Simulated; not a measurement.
# Ag20Sr4, a composed functional: a self-consistent calculation at fixed positions

Program: an electronic-structure code (development build), plane waves with its own PAW datasets. The cell is strained, with displaced atoms. It was generated, and needn't be a real material.

## Input

Lengths are in Å, energies in eV and positions fractional. Keys for the starting density, mixing and convergence are left out.

```yaml
crystal:
  lattice:
    - [8.881185, 4.807179, 0.029142]
    - [-2.955005, 4.797843, -0.00524]
    - [5.946306, 0.011026, 9.40711]
  atoms:
    - { symbol: Ag, position: [0.134572, 0.899694, 0.259867] }
    - { symbol: Ag, position: [0.617478, 0.390152, 0.254469] }
    - { symbol: Ag, position: [0.380686, 0.613008, 0.737773] }
    - { symbol: Ag, position: [0.886244, 0.11513, 0.747658] }
    - { symbol: Ag, position: [0.122917, 0.368359, 0.254655] }
    - { symbol: Ag, position: [0.614464, 0.891573, 0.26408] }
    - { symbol: Ag, position: [0.386976, 0.110805, 0.745773] }
    - { symbol: Ag, position: [0.873236, 0.617548, 0.751703] }
    - { symbol: Ag, position: [0.379548, 0.118977, 0.240626] }
    - { symbol: Ag, position: [0.124109, 0.355483, 0.756745] }
    - { symbol: Ag, position: [0.877476, 0.607991, 0.237783] }
    - { symbol: Ag, position: [0.623026, 0.890822, 0.761166] }
    - { symbol: Sr, position: [0.99504, 0.981037, 0.999205] }
    - { symbol: Sr, position: [0.498226, 0.507023, 0.993687] }
    - { symbol: Sr, position: [0.268812, 0.754331, 0.49251] }
    - { symbol: Sr, position: [0.749515, 0.232178, 0.503272] }
    - { symbol: Ag, position: [0.170762, 0.513877, 0.992745] }
    - { symbol: Ag, position: [0.666949, 0.020718, 0.00696] }
    - { symbol: Ag, position: [0.407871, 0.24843, 0.498655] }
    - { symbol: Ag, position: [0.916587, 0.75063, 0.513371] }
    - { symbol: Ag, position: [0.334518, 0.004222, 0.009475] }
    - { symbol: Ag, position: [0.071638, 0.240172, 0.487178] }
    - { symbol: Ag, position: [0.817836, 0.484126, 0.019474] }
    - { symbol: Ag, position: [0.574019, 0.758773, 0.504341] }
kpoints:
  mp_grid: { grid: [2, 4, 2], shift: [0.0, 0.5, 0.5] }
magnetization:
  spin_polarized: false
scf:
  occupations: { method: fermi_dirac, width: 0.0474 }
  lower_state_search: "off"
hamiltonian:
  pseudopotentials: { kind: paw }
  xc: { exchange: slater, correlation: pbe }
basis:
  ecutwfc: 420
```

## Result

- Free energy: -161706.0016 eV per cell, -6737.7501 eV per atom (its zero depends on the PAW datasets)
- Energy extrapolated to zero smearing: -161705.9774 eV per cell
- Valence electrons: 420
- k-points at the start of the run: 8
- Spin: not polarised

Electrons near each atom are the smooth valence density's integral over a sphere (radii in Å: Ag 1.40, Sr 1.40). The spheres may overlap, only waves up to 11 Å⁻¹ are summed, and the values aren't ionic charges.

| Atom | Electrons |
|---|---|
| Ag 1 | 18.14 |
| Ag 2 | 18.13 |
| Ag 3 | 18.07 |
| Ag 4 | 18.08 |
| Ag 5 | 18.04 |
| Ag 6 | 18.05 |
| Ag 7 | 18.04 |
| Ag 8 | 18.00 |
| Ag 9 | 18.09 |
| Ag 10 | 18.00 |
| Ag 11 | 17.99 |
| Ag 12 | 18.01 |
| Sr 13 | 7.95 |
| Sr 14 | 7.96 |
| Sr 15 | 7.97 |
| Sr 16 | 7.96 |
| Ag 17 | 18.00 |
| Ag 18 | 18.04 |
| Ag 19 | 18.06 |
| Ag 20 | 18.01 |
| Ag 21 | 18.05 |
| Ag 22 | 18.09 |
| Ag 23 | 18.07 |
| Ag 24 | 18.07 |

Long-wave Fourier components of the smooth valence density, as its integral over the cell times exp(-iG·r), in electrons:

| h k l | d, Å | Re | Im |
|---|---|---|---|
| 0 0 1 | 9.390 | -1.29 | -2.60 |
| 1 0 1 | 8.905 | -2.27 | 4.26 |
| 1 0 0 | 8.862 | -5.41 | -1.02 |
| 0 1 -1 | 5.392 | 0.49 | -3.19 |
| 0 1 0 | 5.387 | 7.61 | -7.14 |
| 1 0 2 | 5.332 | 5.54 | 2.43 |
| 1 0 -1 | 5.305 | 2.06 | 1.38 |
| 2 0 1 | 5.041 | -105 | 1.24 |
| 1 -1 1 | 5.034 | -103 | -2.32 |
| 1 1 0 | 4.800 | -93.6 | -7.56 |
| 0 0 2 | 4.695 | -36.2 | -2.96 |
| 2 0 2 | 4.452 | 15.0 | 6.73 |
| 1 -1 2 | 4.445 | -17.2 | 4.09 |
| 2 0 0 | 4.431 | 8.36 | 3.88 |

This state isn't known to be the ground state.
